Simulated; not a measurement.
# OsF6K, HSE06: a self-consistent calculation at fixed positions

Program: an electronic-structure code (development build), plane waves with its own PAW datasets. The cell is strained, with displaced atoms. It was generated, and needn't be a real material.

## Input

Lengths are in Å, energies in eV and positions fractional. Keys for the starting density, mixing and convergence are left out.

```yaml
crystal:
  lattice:
    - [5.18016, -0.054457, 0.089758]
    - [-0.701483, 5.156722, -0.05472]
    - [-0.551594, -0.771859, 4.86524]
  atoms:
    - { symbol: Os, position: [0.002993, 0.008363, 0.008401] }
    - { symbol: F, position: [0.707107, 0.794704, 0.087827] }
    - { symbol: F, position: [0.089909, 0.714373, 0.766378] }
    - { symbol: F, position: [0.802736, 0.121258, 0.739791] }
    - { symbol: F, position: [0.289781, 0.213248, 0.883722] }
    - { symbol: F, position: [0.890467, 0.269316, 0.221016] }
    - { symbol: F, position: [0.201271, 0.895414, 0.274236] }
    - { symbol: K, position: [0.506361, 0.512156, 0.497411] }
kpoints:
  mp_grid: { grid: [2, 2, 2], shift: [0, 0, 0] }
magnetization:
  spin_polarized: false
scf:
  occupations: { method: fermi_dirac }
hamiltonian:
  pseudopotentials: { kind: paw }
  xc: hse06
basis:
  ecutwfc: 420
```

## Result

The hybrid ran on the mesh above. Its free energy and density were then corrected to a 4×4×4 mesh, by adding the change that a PBE run showed between the two meshes.

- Free energy: -17771.8960 eV per cell, -2221.4870 eV per atom (its zero depends on the PAW datasets)
- Valence electrons: 67
- k-points at the start of the run: 8
- Spin: not polarised

Electrons near each atom are the smooth valence density's integral over a sphere (radii in Å: Os 1.40, F 0.96, K 1.40). The spheres may overlap, only waves up to 11 Å⁻¹ are summed, and the values aren't ionic charges.

| Atom | Electrons |
|---|---|
| Os 1 | 16.17 |
| F 2 | 6.78 |
| F 3 | 6.74 |
| F 4 | 6.79 |
| F 5 | 6.76 |
| F 6 | 6.82 |
| F 7 | 6.79 |
| K 8 | 7.78 |

Long-wave Fourier components of the smooth valence density, as the integral over the cell of the density times exp(-iG·r), in electrons:

| h k l | d, Å | Re | Im |
|---|---|---|---|
| 1 0 0 | 5.091 | 16.6 | 0.59 |
| 0 1 0 | 5.078 | 16.3 | -0.80 |
| 0 0 1 | 4.867 | 16.1 | 0.39 |
| 1 -1 0 | 3.927 | 14.2 | 0.67 |
| 0 1 -1 | 3.846 | 14.8 | 0.17 |
| 1 0 -1 | 3.744 | 12.3 | 0.95 |
| 1 1 0 | 3.336 | 18.2 | -1.18 |
| 1 0 1 | 3.329 | 16.1 | 1.08 |
| 0 1 1 | 3.255 | 18.6 | -2.40 |
| 1 -1 1 | 3.114 | 11.7 | 1.26 |
| 1 1 -1 | 3.026 | 10.0 | 2.09 |
| 1 -1 -1 | 3.001 | 9.91 | 1.59 |
| 2 0 0 | 2.546 | -1.88 | -0.21 |
| 1 1 1 | 2.541 | -19.1 | -1.63 |

This state isn't known to be the ground state.
